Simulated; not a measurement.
# WMgBr2Te6, r2SCAN: a self-consistent calculation at fixed positions

Program: an electronic-structure code (development build), plane waves with its own PAW datasets. The cell is disordered. It was generated, and needn't be a real material.

## Input

Lengths are in Å, energies in eV and positions fractional. Keys for the starting density, mixing and convergence are left out.

```yaml
crystal:
  lattice:
    - [6.904845, -0.113206, 0.910717]
    - [0.880438, 7.219083, -1.1767]
    - [0.002732, 0.498174, 5.799406]
  atoms:
    - { symbol: W, position: [0.185821, 0.879031, 0.889467] }
    - { symbol: Mg, position: [0.562226, 0.549477, 0.756962] }
    - { symbol: Br, position: [0.504487, 0.266132, 0.37371] }
    - { symbol: Br, position: [0.694144, 0.586231, 0.246638] }
    - { symbol: Te, position: [0.70999, 0.911918, 0.966566] }
    - { symbol: Te, position: [0.925008, 0.227528, 0.177709] }
    - { symbol: Te, position: [0.379038, 0.88787, 0.365696] }
    - { symbol: Te, position: [0.226687, 0.514039, 0.166559] }
    - { symbol: Te, position: [0.919879, 0.885928, 0.459623] }
    - { symbol: Te, position: [0.116114, 0.281497, 0.672088] }
kpoints:
  mp_grid: { grid: [3, 3, 3], shift: [0.0, 0.0, 0.0] }
magnetization:
  spin_polarized: false
scf:
  occupations: { method: fermi_dirac, width: 0.053 }
  lower_state_search: "off"
hamiltonian:
  pseudopotentials: { kind: paw }
  xc: r2scan
basis:
  ecutwfc: 500
```

## Result

- Free energy: -59871.4187 eV per cell, -5987.1419 eV per atom (its zero depends on the PAW datasets)
- Energy extrapolated to zero smearing: -59871.3769 eV per cell
- Valence electrons: 134
- k-points at the start of the run: 14
- Spin: not polarised

Electrons near each atom are the smooth valence density's integral over a sphere (radii in Å: W 1.40, Mg 1.40, Br 1.40, Te 1.40). The spheres may overlap, only waves up to 11 Å⁻¹ are summed, and the values aren't ionic charges.

| Atom | Electrons |
|---|---|
| W 1 | 11.81 |
| Mg 2 | 8.53 |
| Br 3 | 6.14 |
| Br 4 | 6.17 |
| Te 5 | 14.00 |
| Te 6 | 13.93 |
| Te 7 | 13.95 |
| Te 8 | 13.97 |
| Te 9 | 13.94 |
| Te 10 | 13.94 |

Long-wave Fourier components of the smooth valence density, as its integral over the cell times exp(-iG·r), in electrons:

| h k l | d, Å | Re | Im |
|---|---|---|---|
| 0 1 0 | 7.315 | 13.4 | 7.66 |
| 1 0 0 | 6.878 | 12.4 | -8.33 |
| 0 0 1 | 5.750 | 3.03 | -15.9 |
| 1 1 0 | 5.259 | 6.14 | -6.76 |
| 1 -1 0 | 4.794 | 11.6 | 25.2 |
| 1 0 1 | 4.741 | 2.04 | 4.93 |
| 0 1 -1 | 4.724 | -2.99 | 1.70 |
| 0 1 1 | 4.341 | -4.18 | 4.08 |
| 1 0 -1 | 4.142 | -1.80 | 4.59 |
| 1 -1 1 | 3.993 | -0.18 | 34.6 |
| 1 1 1 | 3.964 | 8.52 | 0.19 |
| 1 1 -1 | 3.802 | -4.07 | 7.04 |
| 0 2 0 | 3.657 | 2.85 | 31.9 |
| 2 0 0 | 3.439 | -5.28 | -4.41 |

This state isn't known to be the ground state.
